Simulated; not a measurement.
# Ag, a composed functional: a self-consistent calculation at fixed positions

Program: an electronic-structure code (development build), plane waves with its own PAW datasets. The cell is a known structure type with other elements put in, at an estimated volume. It was generated, and needn't be a real material.

## Input

Lengths are in Å, energies in eV and positions fractional. Keys for the starting density, mixing and convergence are left out.

```yaml
crystal:
  lattice:
    - [0.0, 2.192418, 2.192418]
    - [2.192418, 0.0, 2.192418]
    - [2.192418, 2.192418, 0.0]
  atoms:
    - { symbol: Ag, position: [0.0, 0.0, 0.0] }
kpoints:
  mp_grid: { grid: [7, 7, 7], shift: [0.0, 0.0, 0.0] }
magnetization:
  spin_polarized: false
scf:
  occupations: { method: fermi_dirac }
  lower_state_search: "off"
hamiltonian:
  pseudopotentials: { kind: paw }
  xc: { exchange: r2scan, correlation: pbe }
basis:
  ecutwfc: 500
```

## Result

- Free energy: -7603.4163 eV per cell, -7603.4163 eV per atom (its zero depends on the PAW datasets)
- Energy extrapolated to zero smearing: -7603.4139 eV per cell
- Valence electrons: 19
- k-points at the start of the run: 20
- Spin: not polarised

Electrons near each atom are the smooth valence density's integral over a sphere (radii in Å: Ag 1.40). The spheres may overlap, only waves up to 11 Å⁻¹ are summed, and the values aren't ionic charges.

| Atom | Electrons |
|---|---|
| Ag 1 | 17.91 |

Long-wave Fourier components of the smooth valence density, as its integral over the cell times exp(-iG·r), in electrons:

| h k l | d, Å | Re | Im |
|---|---|---|---|
| 0 0 1 | 2.532 | 11.0 | 0.00 |
| 0 1 0 | 2.532 | 11.0 | 0.00 |
| 1 0 0 | 2.532 | 11.0 | 0.00 |
| 1 1 1 | 2.532 | 11.0 | 0.00 |
| 0 1 1 | 2.192 | 9.44 | 0.00 |
| 1 0 1 | 2.192 | 9.44 | 0.00 |
| 1 1 0 | 2.192 | 9.44 | 0.00 |
| 0 1 -1 | 1.550 | 5.46 | 0.00 |
| 1 0 -1 | 1.550 | 5.46 | 0.00 |
| 1 1 2 | 1.550 | 5.46 | 0.00 |
| 1 2 1 | 1.550 | 5.46 | 0.00 |
| 1 -1 0 | 1.550 | 5.46 | 0.00 |
| 2 1 1 | 1.550 | 5.46 | 0.00 |
| 0 1 2 | 1.322 | 3.67 | 0.00 |

This state isn't known to be the ground state.
